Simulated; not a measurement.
# Br6Rb2Ti, a composed functional: a self-consistent calculation at fixed positions

Program: an electronic-structure code (development build), plane waves with its own PAW datasets. The cell is a known structure type with other elements put in, then strained and with its atoms displaced. It was generated, and needn't be a real material.

## Input

Lengths are in Å, energies in eV and positions fractional. Keys for the starting density, mixing and convergence are left out.

```yaml
crystal:
  lattice:
    - [0.00301, 5.003687, 4.918972]
    - [5.077358, -0.10546, 5.027441]
    - [5.136882, 5.17168, -0.164983]
  atoms:
    - { symbol: Br, position: [0.784358, 0.244257, 0.221244] }
    - { symbol: Br, position: [0.25101, 0.756666, 0.212747] }
    - { symbol: Br, position: [0.247162, 0.765743, 0.736472] }
    - { symbol: Br, position: [0.735627, 0.253573, 0.781182] }
    - { symbol: Br, position: [0.276462, 0.254896, 0.755928] }
    - { symbol: Br, position: [0.754818, 0.768077, 0.245482] }
    - { symbol: Rb, position: [0.250142, 0.251405, 0.246389] }
    - { symbol: Rb, position: [0.764442, 0.749179, 0.740658] }
    - { symbol: Ti, position: [0.99543, 0.980445, 0.005832] }
kpoints:
  mp_grid: { grid: [3, 3, 3], shift: [0.0, 0.0, 0.0] }
magnetization:
  spin_polarized: false
scf:
  occupations: { method: fermi_dirac }
  lower_state_search: "off"
hamiltonian:
  pseudopotentials: { kind: paw }
  xc: { exchange: { b88: 0.84, pbe: 0.16 }, correlation: lyp }
basis:
  ecutwfc: 420
```

## Result

- Free energy: -25830.3262 eV per cell, -2870.0362 eV per atom (its zero depends on the PAW datasets)
- Energy extrapolated to zero smearing: -25830.3244 eV per cell
- Valence electrons: 72
- k-points at the start of the run: 14
- Spin: not polarised

Electrons near each atom are the smooth valence density's integral over a sphere (radii in Å: Br 1.40, Rb 1.40, Ti 1.40). The spheres may overlap, only waves up to 11 Å⁻¹ are summed, and the values aren't ionic charges.

| Atom | Electrons |
|---|---|
| Br 1 | 6.15 |
| Br 2 | 6.17 |
| Br 3 | 6.13 |
| Br 4 | 6.13 |
| Br 5 | 6.09 |
| Br 6 | 6.19 |
| Rb 7 | 7.45 |
| Rb 8 | 7.45 |
| Ti 9 | 11.09 |

Long-wave Fourier components of the smooth valence density, as its integral over the cell times exp(-iG·r), in electrons:

| h k l | d, Å | Re | Im |
|---|---|---|---|
| 0 0 1 | 6.040 | 13.3 | -0.13 |
| 0 1 0 | 5.947 | 11.3 | 0.99 |
| 1 1 1 | 5.784 | 10.8 | 1.18 |
| 1 0 0 | 5.780 | 10.7 | 0.09 |
| 1 0 1 | 5.135 | 7.04 | -1.36 |
| 0 1 1 | 5.105 | 6.81 | -1.65 |
| 1 1 0 | 5.050 | 6.85 | 2.62 |
| 0 1 -1 | 3.701 | 10.8 | 0.55 |
| 1 1 2 | 3.642 | 11.1 | -1.76 |
| 1 0 -1 | 3.610 | 10.6 | 2.31 |
| 1 -1 0 | 3.599 | 10.7 | -1.48 |
| 1 2 1 | 3.571 | 10.5 | 3.91 |
| 2 1 1 | 3.508 | 10.6 | 1.43 |
| 1 0 2 | 3.150 | 5.68 | -0.68 |

This state isn't known to be the ground state.
